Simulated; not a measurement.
# Sc2Al2O2C2, r2SCAN: a self-consistent calculation at fixed positions

Program: an electronic-structure code (development build), plane waves with its own PAW datasets. The cell is strained, with displaced atoms. It was generated, and needn't be a real material.

## Input

Lengths are in Å, energies in eV and positions fractional. Keys for the starting density, mixing and convergence are left out.

```yaml
crystal:
  lattice:
    - [1.61082, 2.848701, -0.019812]
    - [-1.722484, 2.913171, 0.055717]
    - [-0.195366, -1.856787, 10.136032]
  atoms:
    - { symbol: Sc, position: [0.004718, 0.974206, 0.008052] }
    - { symbol: Sc, position: [0.432862, 0.604195, 0.487834] }
    - { symbol: Al, position: [0.720567, 0.760987, 0.218685] }
    - { symbol: Al, position: [0.305246, 0.181397, 0.77279] }
    - { symbol: O, position: [0.180229, 0.260574, 0.614794] }
    - { symbol: O, position: [0.781448, 0.821991, 0.364096] }
    - { symbol: C, position: [0.626782, 0.659838, 0.859331] }
    - { symbol: C, position: [0.280968, 0.38522, 0.128133] }
kpoints:
  mp_grid: { grid: [6, 6, 2], shift: [0.5, 0.5, 0.5] }
magnetization:
  spin_polarized: false
scf:
  occupations: { method: methfessel_paxton, width: 0.0156 }
  lower_state_search: "off"
hamiltonian:
  pseudopotentials: { kind: paw }
  xc: r2scan
basis:
  ecutwfc: 500
```

## Result

- Free energy: -7008.0488 eV per cell, -876.0061 eV per atom (its zero depends on the PAW datasets)
- Energy extrapolated to zero smearing: -7008.0488 eV per cell
- Valence electrons: 48
- k-points at the start of the run: 36
- Spin: not polarised

Electrons near each atom are the smooth valence density's integral over a sphere (radii in Å: Sc 1.40, Al 1.40, O 0.95, C 1.06). The spheres may overlap, only waves up to 11 Å⁻¹ are summed, and the values aren't ionic charges.

| Atom | Electrons |
|---|---|
| Sc 1 | 9.91 |
| Sc 2 | 9.54 |
| Al 3 | 4.42 |
| Al 4 | 3.67 |
| O 5 | 5.83 |
| O 6 | 5.95 |
| C 7 | 3.86 |
| C 8 | 3.95 |

Long-wave Fourier components of the smooth valence density, as its integral over the cell times exp(-iG·r), in electrons:

| h k l | d, Å | Re | Im |
|---|---|---|---|
| 0 0 1 | 10.140 | -2.06 | -1.60 |
| 0 0 2 | 5.070 | 13.2 | 0.17 |
| 0 0 3 | 3.380 | 1.53 | -1.85 |
| 0 1 0 | 2.930 | -0.05 | 4.88 |
| 1 1 -1 | 2.863 | -2.14 | 1.91 |
| 0 1 -1 | 2.854 | 3.45 | -0.68 |
| 1 1 0 | 2.835 | 1.63 | 0.16 |
| 1 0 0 | 2.814 | 0.99 | -2.91 |
| 1 0 -1 | 2.804 | 4.69 | 2.22 |
| 0 1 1 | 2.778 | 11.6 | -2.86 |
| 1 1 -2 | 2.683 | 11.6 | -2.14 |
| 1 0 1 | 2.628 | 10.7 | 1.47 |
| 1 1 1 | 2.614 | 9.84 | 1.14 |
| 1 0 -2 | 2.603 | 11.9 | -0.32 |

This state isn't known to be the ground state.
